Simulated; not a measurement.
# Al2K2O4, r2SCAN: a self-consistent calculation at fixed positions

Program: an electronic-structure code (development build), plane waves with its own PAW datasets. The cell is a slab in vacuum. It was generated, and needn't be a real material.

## Input

Lengths are in Å, energies in eV and positions fractional. Keys for the starting density, mixing and convergence are left out.

```yaml
crystal:
  lattice:
    - [5.396496, 0.0, 0.0]
    - [2.718976, 4.98225, 0.0]
    - [0.0, 0.0, 16.567731]
  atoms:
    - { symbol: Al, position: [0.390403, 0.40512, 0.241691] }
    - { symbol: Al, position: [0.05681, 0.073595, 0.16198] }
    - { symbol: K, position: [0.394881, 0.422531, 0.033582] }
    - { symbol: K, position: [0.726821, 0.740073, 0.09961] }
    - { symbol: O, position: [0.217709, 0.224477, 0.203562] }
    - { symbol: O, position: [0.078252, 0.090834, 0.059457] }
    - { symbol: O, position: [0.229971, 0.73653, 0.218086] }
    - { symbol: O, position: [0.73017, 0.25592, 0.210119] }
kpoints:
  mp_grid: { grid: [4, 4, 1], shift: [0.5, 0.0, 0.0] }
magnetization:
  spin_polarized: false
scf:
  occupations: { method: fermi_dirac }
  lower_state_search: "off"
hamiltonian:
  pseudopotentials: { kind: paw }
  xc: r2scan
basis:
  ecutwfc: 500
```

## Result

- Free energy: -6446.1114 eV per cell, -805.7639 eV per atom (its zero depends on the PAW datasets)
- Energy extrapolated to zero smearing: -6446.1114 eV per cell
- Valence electrons: 48
- k-points at the start of the run: 8
- Spin: not polarised

Electrons near each atom are the smooth valence density's integral over a sphere (radii in Å: Al 1.40, K 1.40, O 0.95). The spheres may overlap, only waves up to 11 Å⁻¹ are summed, and the values aren't ionic charges.

| Atom | Electrons |
|---|---|
| Al 1 | 3.92 |
| Al 2 | 4.71 |
| K 3 | 7.79 |
| K 4 | 7.80 |
| O 5 | 5.86 |
| O 6 | 5.66 |
| O 7 | 5.77 |
| O 8 | 5.84 |

Long-wave Fourier components of the smooth valence density, as its integral over the cell times exp(-iG·r), in electrons:

| h k l | d, Å | Re | Im |
|---|---|---|---|
| 0 0 1 | 16.568 | 27.2 | -31.9 |
| 0 0 2 | 8.284 | -4.85 | -26.0 |
| 0 0 3 | 5.523 | -7.49 | -2.20 |
| 0 1 0 | 4.982 | -1.09 | -6.49 |
| 0 1 1 | 4.771 | -5.29 | -3.31 |
| 0 1 -1 | 4.771 | 3.27 | -2.41 |
| 1 1 0 | 4.753 | 6.11 | -0.53 |
| 1 0 0 | 4.737 | 0.32 | -6.93 |
| 1 1 1 | 4.569 | 0.13 | -4.95 |
| 1 1 -1 | 4.569 | 2.80 | 4.10 |
| 1 0 1 | 4.554 | -4.73 | -4.18 |
| 1 0 -1 | 4.554 | 3.94 | -1.46 |
| 0 1 2 | 4.269 | -2.79 | 0.84 |
| 0 1 -2 | 4.269 | -0.23 | 3.30 |

This state isn't known to be the ground state.
